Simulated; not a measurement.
# V2Rb2Br6, LDA: a self-consistent calculation at fixed positions

Program: an electronic-structure code (development build), plane waves with its own PAW datasets. The cell matches entry 1530069 of the Crystallography Open Database, at 1.032 times its volume per atom.

## Input

Lengths are in Å, energies in eV and positions fractional. Keys for the starting density, mixing and convergence are left out.

```yaml
crystal:
  lattice:
    - [7.486752, 0.0, 0.0]
    - [-3.743376, 6.483721, 0.0]
    - [0.0, 0.0, 6.346761]
  atoms:
    - { symbol: V, position: [0.0, 0.0, 0.0] }
    - { symbol: V, position: [0.0, 0.0, 0.5] }
    - { symbol: Rb, position: [0.3333, 0.6667, 0.75] }
    - { symbol: Rb, position: [0.6666, 0.3333, 0.25] }
    - { symbol: Br, position: [0.1666, 0.3332, 0.25] }
    - { symbol: Br, position: [0.8334, 0.1666, 0.75] }
    - { symbol: Br, position: [0.6668, 0.8334, 0.25] }
    - { symbol: Br, position: [0.8334, 0.6668, 0.75] }
    - { symbol: Br, position: [0.1666, 0.8334, 0.25] }
    - { symbol: Br, position: [0.3332, 0.1666, 0.75] }
kpoints:
  mp_grid: { grid: [3, 3, 3], shift: [0.0, 0.0, 0.5] }
magnetization:
  spin_polarized: false
scf:
  occupations: { method: fermi_dirac, width: 0.0159 }
  lower_state_search: "off"
hamiltonian:
  pseudopotentials: { kind: paw }
  xc: lda
basis:
  ecutwfc: 420
```

## Result

- Free energy: -28234.3930 eV per cell, -2823.4393 eV per atom (its zero depends on the PAW datasets)
- Energy extrapolated to zero smearing: -28234.3688 eV per cell
- Valence electrons: 86
- k-points at the start of the run: 8
- Spin: not polarised

Electrons near each atom are the smooth valence density's integral over a sphere (radii in Å: V 1.40, Rb 1.40, Br 1.40). The spheres may overlap, only waves up to 11 Å⁻¹ are summed, and the values aren't ionic charges.

| Atom | Electrons |
|---|---|
| V 1 | 11.87 |
| V 2 | 11.87 |
| Rb 3 | 7.41 |
| Rb 4 | 7.41 |
| Br 5 | 6.07 |
| Br 6 | 6.07 |
| Br 7 | 6.07 |
| Br 8 | 6.07 |
| Br 9 | 6.07 |
| Br 10 | 6.07 |

Long-wave Fourier components of the smooth valence density, as its integral over the cell times exp(-iG·r), in electrons:

| h k l | d, Å | Re | Im |
|---|---|---|---|
| 0 1 0 | 6.484 | 21.7 | 0.00 |
| 1 0 0 | 6.484 | 21.7 | 0.00 |
| 1 -1 0 | 6.484 | 21.7 | 0.00 |
| 0 1 1 | 4.535 | -2.25 | 0.00 |
| 0 1 -1 | 4.535 | 2.25 | 0.00 |
| 1 0 1 | 4.535 | 2.25 | 0.00 |
| 1 0 -1 | 4.535 | -2.25 | 0.00 |
| 1 -1 1 | 4.535 | -2.25 | 0.00 |
| 1 -1 -1 | 4.535 | 2.25 | 0.00 |
| 1 1 0 | 3.743 | 21.4 | 0.00 |
| 1 -2 0 | 3.743 | 21.4 | 0.00 |
| 2 -1 0 | 3.743 | 21.4 | 0.01 |
| 0 2 0 | 3.242 | 3.23 | 0.00 |
| 2 0 0 | 3.242 | 3.24 | 0.00 |

This state isn't known to be the ground state.
